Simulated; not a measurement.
# DyPb2, r2SCAN: a self-consistent calculation at fixed positions

Program: an electronic-structure code (development build), plane waves with its own PAW datasets. The cell is a known structure type with other elements put in, then strained and with its atoms displaced. It was generated, and needn't be a real material.

## Input

Lengths are in Å, energies in eV and positions fractional. Keys for the starting density, mixing and convergence are left out.

```yaml
crystal:
  lattice:
    - [2.418899, 4.541452, 0.064477]
    - [-2.568223, 4.627664, 0.015472]
    - [0.035342, 0.033289, 3.729434]
  atoms:
    - { symbol: Dy, position: [0.978608, 0.002529, 0.008728] }
    - { symbol: Pb, position: [0.340458, 0.387588, 0.488321] }
    - { symbol: Pb, position: [0.64055, 0.657858, 0.503614] }
kpoints:
  mp_grid: { grid: [4, 4, 5], shift: [0.5, 0.0, 0.0] }
magnetization:
  spin_polarized: false
scf:
  occupations: { method: fermi_dirac, width: 0.1142 }
  lower_state_search: standard
hamiltonian:
  pseudopotentials: { kind: paw }
  xc: r2scan
basis:
  ecutwfc: 500
```

## Result

- Free energy: -34455.6308 eV per cell, -11485.2103 eV per atom (its zero depends on the PAW datasets)
- Energy extrapolated to zero smearing: -34455.4293 eV per cell
- Valence electrons: 48
- k-points at the start of the run: 40
- Spin: not polarised

Electrons near each atom are the smooth valence density's integral over a sphere (radii in Å: Dy 1.40, Pb 1.40). The spheres may overlap, only waves up to 11 Å⁻¹ are summed, and the values aren't ionic charges.

| Atom | Electrons |
|---|---|
| Dy 1 | 17.81 |
| Pb 2 | 12.23 |
| Pb 3 | 12.21 |

Long-wave Fourier components of the smooth valence density, as its integral over the cell times exp(-iG·r), in electrons:

| h k l | d, Å | Re | Im |
|---|---|---|---|
| 1 1 0 | 4.582 | 11.2 | 2.28 |
| 0 1 0 | 4.442 | 2.21 | 1.69 |
| 1 0 0 | 4.318 | 3.47 | 1.37 |
| 0 0 1 | 3.728 | -3.88 | -1.26 |
| 1 1 1 | 2.918 | 16.2 | 0.57 |
| 0 1 -1 | 2.868 | 22.0 | -1.18 |
| 1 1 -1 | 2.867 | 14.5 | 1.85 |
| 1 0 1 | 2.858 | 19.9 | 1.63 |
| 0 1 1 | 2.844 | 20.8 | -1.89 |
| 1 0 -1 | 2.787 | 20.3 | 2.54 |
| 1 2 0 | 2.645 | 22.6 | -1.36 |
| 2 1 0 | 2.566 | 22.4 | 2.56 |
| 1 -1 0 | 2.492 | 22.4 | 4.02 |
| 2 2 0 | 2.291 | 0.44 | 3.98 |

This state isn't known to be the ground state.
